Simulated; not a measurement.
# Na2Be2H6, r2SCAN: a self-consistent calculation at fixed positions

Program: an electronic-structure code (development build), plane waves with its own PAW datasets. The cell is a slab in vacuum. It was generated, and needn't be a real material.

## Input

Lengths are in Å, energies in eV and positions fractional. Keys for the starting density, mixing and convergence are left out.

```yaml
crystal:
  lattice:
    - [3.282665, 0.0, 0.0]
    - [0.007843, -3.290694, 0.0]
    - [0.0, 0.0, 22.2248737]
  atoms:
    - { symbol: Na, position: [0.456267, 0.463104, 0.38630343] }
    - { symbol: Na, position: [0.465265, 0.524207, 0.52943535] }
    - { symbol: Be, position: [0.965774, 0.033665, 0.46500546] }
    - { symbol: Be, position: [0.006047, 0.938863, 0.6030512] }
    - { symbol: H, position: [0.092165, 0.073821, 0.38245437] }
    - { symbol: H, position: [0.027853, 0.949093, 0.53225694] }
    - { symbol: H, position: [0.999529, 0.508857, 0.45757132] }
    - { symbol: H, position: [0.969933, 0.547356, 0.61754563] }
    - { symbol: H, position: [0.522653, 0.018808, 0.46273834] }
    - { symbol: H, position: [0.50554, 0.020588, 0.60742378] }
kpoints:
  mp_grid: { grid: [6, 6, 1], shift: [0.5, 0.5, 0.0] }
magnetization:
  spin_polarized: false
scf:
  occupations: { method: gaussian, width: 0.2495 }
  lower_state_search: "off"
hamiltonian:
  pseudopotentials: { kind: paw }
  xc: r2scan
efield:
  axis: 3
  dipole_correction: true
basis:
  ecutwfc: 500
```

## Result

- Free energy: -3259.1767 eV per cell, -325.9177 eV per atom (its zero depends on the PAW datasets)
- Energy extrapolated to zero smearing: -3259.1767 eV per cell
- Valence electrons: 28
- k-points at the start of the run: 18
- Spin: not polarised

Electrons near each atom are the smooth valence density's integral over a sphere (radii in Å: Na 1.40, Be 1.31, H 0.66). The spheres may overlap, only waves up to 11 Å⁻¹ are summed, and the values aren't ionic charges.

| Atom | Electrons |
|---|---|
| Na 1 | 8.45 |
| Na 2 | 8.51 |
| Be 3 | 2.23 |
| Be 4 | 2.07 |
| H 5 | 0.67 |
| H 6 | 0.75 |
| H 7 | 0.73 |
| H 8 | 0.74 |
| H 9 | 0.75 |
| H 10 | 0.69 |

Long-wave Fourier components of the smooth valence density, as its integral over the cell times exp(-iG·r), in electrons:

| h k l | d, Å | Re | Im |
|---|---|---|---|
| 0 0 1 | 22.225 | -24.1 | -3.10 |
| 0 0 2 | 11.112 | 14.5 | 4.11 |
| 0 0 3 | 7.408 | -3.87 | -2.08 |
| 0 0 4 | 5.556 | -3.18 | -2.26 |
| 0 0 5 | 4.445 | 4.40 | 7.03 |
| 0 0 6 | 3.704 | -0.84 | -10.1 |
| 0 1 0 | 3.291 | -10.8 | -0.42 |
| 1 0 0 | 3.283 | -10.6 | -3.55 |
| 0 1 1 | 3.255 | 7.46 | 2.90 |
| 0 1 -1 | 3.255 | 11.2 | -2.78 |
| 1 0 1 | 3.247 | 8.00 | 5.86 |
| 1 0 -1 | 3.247 | 10.6 | 0.07 |
| 0 0 7 | 3.175 | -4.24 | 10.4 |
| 0 1 2 | 3.155 | -2.75 | -3.00 |

This state isn't known to be the ground state.
